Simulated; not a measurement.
# CaSn2Ge2, revPBE: a self-consistent calculation at fixed positions

Program: an electronic-structure code (development build), plane waves with its own PAW datasets. The cell is a known structure type with other elements put in, at an estimated volume. It was generated, and needn't be a real material.

## Input

Lengths are in Å, energies in eV and positions fractional. Keys for the starting density, mixing and convergence are left out.

```yaml
crystal:
  lattice:
    - [4.561783, 0.0, 0.0]
    - [-2.280892, 3.950625, 0.0]
    - [0.0, 0.0, 7.839879]
  atoms:
    - { symbol: Ca, position: [0.0, 0.0, 0.0] }
    - { symbol: Sn, position: [0.3333, 0.6667, 0.6293] }
    - { symbol: Sn, position: [0.6667, 0.3333, 0.3707] }
    - { symbol: Ge, position: [0.3333, 0.6667, 0.26217] }
    - { symbol: Ge, position: [0.6667, 0.3333, 0.73783] }
kpoints:
  mp_grid: { grid: [5, 5, 3], shift: [0.0, 0.0, 0.0] }
magnetization:
  spin_polarized: false
scf:
  occupations: { method: cold, width: 0.0896 }
  lower_state_search: "off"
hamiltonian:
  pseudopotentials: { kind: paw }
  xc: revpbe
basis:
  ecutwfc: 420
```

## Result

- Free energy: -22479.2938 eV per cell, -4495.8588 eV per atom (its zero depends on the PAW datasets)
- Energy extrapolated to zero smearing: -22479.2945 eV per cell
- Valence electrons: 66
- k-points at the start of the run: 24
- Spin: not polarised

Electrons near each atom are the smooth valence density's integral over a sphere (radii in Å: Ca 1.40, Sn 1.40, Ge 1.40). The spheres may overlap, only waves up to 11 Å⁻¹ are summed, and the values aren't ionic charges.

| Atom | Electrons |
|---|---|
| Ca 1 | 8.26 |
| Sn 2 | 12.25 |
| Sn 3 | 12.25 |
| Ge 4 | 12.86 |
| Ge 5 | 12.86 |

Long-wave Fourier components of the smooth valence density, as its integral over the cell times exp(-iG·r), in electrons:

| h k l | d, Å | Re | Im |
|---|---|---|---|
| 0 0 1 | 7.840 | -10.6 | 0.00 |
| 0 1 0 | 3.951 | -14.3 | 0.00 |
| 1 0 0 | 3.951 | -14.3 | 0.00 |
| 1 -1 0 | 3.951 | -14.3 | 0.00 |
| 0 0 2 | 3.920 | -16.2 | 0.00 |
| 0 1 1 | 3.528 | 20.0 | 0.00 |
| 0 1 -1 | 3.528 | 6.75 | 0.00 |
| 1 0 1 | 3.528 | 6.75 | 0.00 |
| 1 0 -1 | 3.528 | 20.0 | 0.00 |
| 1 -1 1 | 3.528 | 20.0 | 0.00 |
| 1 -1 -1 | 3.528 | 6.76 | 0.00 |
| 0 1 2 | 2.783 | 25.5 | 0.00 |
| 0 1 -2 | 2.783 | 3.98 | 0.00 |
| 1 0 2 | 2.783 | 3.98 | 0.00 |

This state isn't known to be the ground state.
